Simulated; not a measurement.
# Te6Cd2Ge2, PBE: a self-consistent calculation at fixed positions

Program: an electronic-structure code (development build), plane waves with its own PAW datasets. The cell is a known structure type with other elements put in, then strained and with its atoms displaced. It was generated, and needn't be a real material.

## Input

Lengths are in Å, energies in eV and positions fractional. Keys for the starting density, mixing and convergence are left out.

```yaml
crystal:
  lattice:
    - [3.29598, 5.648906, 0.099396]
    - [-3.439141, 5.73156, 0.011164]
    - [0.13385, -3.731173, 6.433503]
  atoms:
    - { symbol: Te, position: [0.534348, 0.967976, 0.706575] }
    - { symbol: Te, position: [0.177838, 0.555099, 0.718118] }
    - { symbol: Te, position: [0.985544, 0.204543, 0.696205] }
    - { symbol: Te, position: [0.434044, 0.025069, 0.268799] }
    - { symbol: Te, position: [0.783053, 0.459207, 0.262761] }
    - { symbol: Te, position: [0.045118, 0.808189, 0.277341] }
    - { symbol: Cd, position: [0.392071, 0.360703, 0.133551] }
    - { symbol: Cd, position: [0.688011, 0.591754, 0.916642] }
    - { symbol: Ge, position: [0.158539, 0.171775, 0.488324] }
    - { symbol: Ge, position: [0.830083, 0.856293, 0.554065] }
kpoints:
  mp_grid: { grid: [3, 3, 3], shift: [0.5, 0.0, 0.0] }
magnetization:
  spin_polarized: false
scf:
  occupations: { method: fermi_dirac, width: 0.0186 }
  lower_state_search: "off"
hamiltonian:
  pseudopotentials: { kind: paw }
  xc: pbe
basis:
  ecutwfc: 420
```

## Result

- Free energy: -66971.0757 eV per cell, -6697.1076 eV per atom (its zero depends on the PAW datasets)
- Energy extrapolated to zero smearing: -66971.0757 eV per cell
- Valence electrons: 164
- k-points at the start of the run: 14
- Spin: not polarised

Electrons near each atom are the smooth valence density's integral over a sphere (radii in Å: Te 1.40, Cd 1.40, Ge 1.40). The spheres may overlap, only waves up to 11 Å⁻¹ are summed, and the values aren't ionic charges.

| Atom | Electrons |
|---|---|
| Te 1 | 14.43 |
| Te 2 | 14.35 |
| Te 3 | 14.58 |
| Te 4 | 14.31 |
| Te 5 | 14.30 |
| Te 6 | 14.28 |
| Cd 7 | 18.82 |
| Cd 8 | 18.74 |
| Ge 9 | 14.02 |
| Ge 10 | 13.48 |

Long-wave Fourier components of the smooth valence density, as its integral over the cell times exp(-iG·r), in electrons:

| h k l | d, Å | Re | Im |
|---|---|---|---|
| 0 0 1 | 6.468 | -13.1 | -2.46 |
| 0 1 0 | 5.588 | -3.20 | -3.66 |
| 1 0 0 | 5.545 | 1.74 | 1.64 |
| 1 1 -1 | 5.429 | 0.72 | 6.32 |
| 0 1 -1 | 5.044 | -29.0 | -0.03 |
| 1 1 0 | 4.950 | -26.7 | -3.95 |
| 1 0 -1 | 4.865 | -20.4 | -2.39 |
| 1 0 1 | 3.764 | -34.3 | 16.5 |
| 0 1 1 | 3.712 | -38.2 | 3.51 |
| 1 1 -2 | 3.655 | -31.6 | -10.1 |
| 1 -1 0 | 3.366 | 19.0 | -12.1 |
| 1 2 -1 | 3.340 | 21.7 | 9.28 |
| 2 1 -1 | 3.269 | 22.5 | 1.37 |
| 0 1 -2 | 3.255 | 16.5 | 5.97 |

This state isn't known to be the ground state.
